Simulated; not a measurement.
# O8Ti, r2SCAN: a self-consistent calculation at fixed positions

Program: an electronic-structure code (development build), plane waves with its own PAW datasets. The cell is a known structure type with other elements put in, then strained and with its atoms displaced. It was generated, and needn't be a real material.

## Input

Lengths are in Å, energies in eV and positions fractional. Keys for the starting density, mixing and convergence are left out.

```yaml
crystal:
  lattice:
    - [-0.059721, 0.023469, 3.130175]
    - [3.233018, -3.272219, 1.476369]
    - [3.365916, 3.345396, -1.603748]
  atoms:
    - { symbol: O, position: [0.331999, 0.985581, 0.684693] }
    - { symbol: O, position: [0.362135, 0.33098, 0.016533] }
    - { symbol: O, position: [0.661626, 0.988735, 0.330682] }
    - { symbol: O, position: [0.650129, 0.665498, 0.007719] }
    - { symbol: Ti, position: [0.001214, 0.993791, 0.983611] }
    - { symbol: O, position: [0.996378, 0.329625, 0.344536] }
    - { symbol: O, position: [0.274115, 0.691318, 0.310675] }
    - { symbol: O, position: [0.994917, 0.676566, 0.653721] }
    - { symbol: O, position: [0.664472, 0.346435, 0.703752] }
kpoints:
  mp_grid: { grid: [6, 4, 4], shift: [0.5, 0.5, 0.5] }
magnetization:
  spin_polarized: false
scf:
  occupations: { method: methfessel_paxton, width: 0.0653 }
  lower_state_search: "off"
hamiltonian:
  pseudopotentials: { kind: paw }
  xc: r2scan
basis:
  ecutwfc: 500
```

## Result

- Free energy: -7021.8922 eV per cell, -780.2102 eV per atom (its zero depends on the PAW datasets)
- Energy extrapolated to zero smearing: -7021.8924 eV per cell
- Valence electrons: 60
- k-points at the start of the run: 48
- Spin: not polarised

Electrons near each atom are the smooth valence density's integral over a sphere (radii in Å: O 0.95, Ti 1.40). The spheres may overlap, only waves up to 11 Å⁻¹ are summed, and the values aren't ionic charges.

| Atom | Electrons |
|---|---|
| O 1 | 5.42 |
| O 2 | 5.37 |
| O 3 | 5.33 |
| O 4 | 5.38 |
| Ti 5 | 11.40 |
| O 6 | 5.22 |
| O 7 | 5.28 |
| O 8 | 5.26 |
| O 9 | 5.27 |

Long-wave Fourier components of the smooth valence density, as its integral over the cell times exp(-iG·r), in electrons:

| h k l | d, Å | Re | Im |
|---|---|---|---|
| 0 0 1 | 4.732 | 5.75 | 0.55 |
| 0 1 0 | 4.627 | 4.82 | 1.78 |
| 0 1 -1 | 3.320 | 2.34 | -1.17 |
| 0 1 1 | 3.297 | 3.34 | -0.07 |
| 1 0 -1 | 2.869 | 0.86 | 0.56 |
| 1 0 0 | 2.847 | 3.01 | -0.31 |
| 1 1 -1 | 2.813 | 3.33 | -1.69 |
| 1 1 0 | 2.785 | 3.82 | 0.41 |
| 0 0 2 | 2.366 | 0.44 | 0.96 |
| 0 2 0 | 2.313 | 1.36 | 2.51 |
| 1 0 -2 | 2.188 | 3.48 | -1.46 |
| 1 -1 -1 | 2.183 | 2.20 | -1.78 |
| 1 -1 0 | 2.176 | 1.17 | -1.85 |
| 1 1 -2 | 2.166 | 0.16 | -0.68 |

This state isn't known to be the ground state.
